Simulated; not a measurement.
# Sb4Zr4Pd4, r2SCAN: a self-consistent calculation at fixed positions

Program: an electronic-structure code (development build), plane waves with its own PAW datasets. The cell is strained, with displaced atoms. It was generated, and needn't be a real material.

## Input

Lengths are in Å, energies in eV and positions fractional. Keys for the starting density, mixing and convergence are left out.

```yaml
crystal:
  lattice:
    - [6.954443, 0.074017, -0.001192]
    - [0.046589, 4.600572, 0.009953]
    - [-0.001376, 0.018263, 7.862918]
  atoms:
    - { symbol: Sb, position: [0.254609, 0.249419, 0.106196] }
    - { symbol: Sb, position: [0.242367, 0.747352, 0.612276] }
    - { symbol: Sb, position: [0.757101, 0.250588, 0.395663] }
    - { symbol: Sb, position: [0.740664, 0.754152, 0.890361] }
    - { symbol: Zr, position: [0.528479, 0.252483, 0.701229] }
    - { symbol: Zr, position: [0.967988, 0.749395, 0.20183] }
    - { symbol: Zr, position: [0.024094, 0.264791, 0.807839] }
    - { symbol: Zr, position: [0.484916, 0.760125, 0.301485] }
    - { symbol: Pd, position: [0.652594, 0.256757, 0.069571] }
    - { symbol: Pd, position: [0.845055, 0.755151, 0.562109] }
    - { symbol: Pd, position: [0.151685, 0.246796, 0.424008] }
    - { symbol: Pd, position: [0.341265, 0.739719, 0.927308] }
kpoints:
  mp_grid: { grid: [3, 4, 3], shift: [0.0, 0.0, 0.0] }
magnetization:
  spin_polarized: false
scf:
  occupations: { method: fermi_dirac }
  lower_state_search: "off"
hamiltonian:
  pseudopotentials: { kind: paw }
  xc: r2scan
basis:
  ecutwfc: 500
```

## Result

- Free energy: -70728.6160 eV per cell, -5894.0513 eV per atom (its zero depends on the PAW datasets)
- Energy extrapolated to zero smearing: -70728.5155 eV per cell
- Valence electrons: 180
- k-points at the start of the run: 19
- Spin: not polarised

Electrons near each atom are the smooth valence density's integral over a sphere (radii in Å: Sb 1.40, Zr 1.40, Pd 1.40). The spheres may overlap, only waves up to 11 Å⁻¹ are summed, and the values aren't ionic charges.

| Atom | Electrons |
|---|---|
| Sb 1 | 13.32 |
| Sb 2 | 13.30 |
| Sb 3 | 13.33 |
| Sb 4 | 13.30 |
| Zr 5 | 9.86 |
| Zr 6 | 9.85 |
| Zr 7 | 9.86 |
| Zr 8 | 9.83 |
| Pd 9 | 17.40 |
| Pd 10 | 17.41 |
| Pd 11 | 17.39 |
| Pd 12 | 17.42 |

Long-wave Fourier components of the smooth valence density, as its integral over the cell times exp(-iG·r), in electrons:

| h k l | d, Å | Re | Im |
|---|---|---|---|
| 0 0 1 | 7.863 | 0.25 | -0.43 |
| 1 0 0 | 6.953 | 0.36 | 1.19 |
| 1 0 -1 | 5.210 | -22.9 | -0.56 |
| 1 0 1 | 5.208 | -20.6 | -2.54 |
| 0 1 0 | 4.600 | -1.13 | -0.02 |
| 0 1 1 | 3.978 | -23.8 | -2.30 |
| 0 1 -1 | 3.963 | 19.8 | 0.27 |
| 0 0 2 | 3.931 | 20.0 | 2.75 |
| 1 1 0 | 3.873 | -0.30 | 0.65 |
| 1 -1 0 | 3.800 | 0.51 | 0.99 |
| 1 1 1 | 3.480 | 5.23 | 2.36 |
| 2 0 0 | 3.477 | -32.6 | -1.71 |
| 1 1 -1 | 3.470 | 7.91 | -2.19 |
| 1 -1 -1 | 3.427 | -5.18 | 2.55 |

This state isn't known to be the ground state.
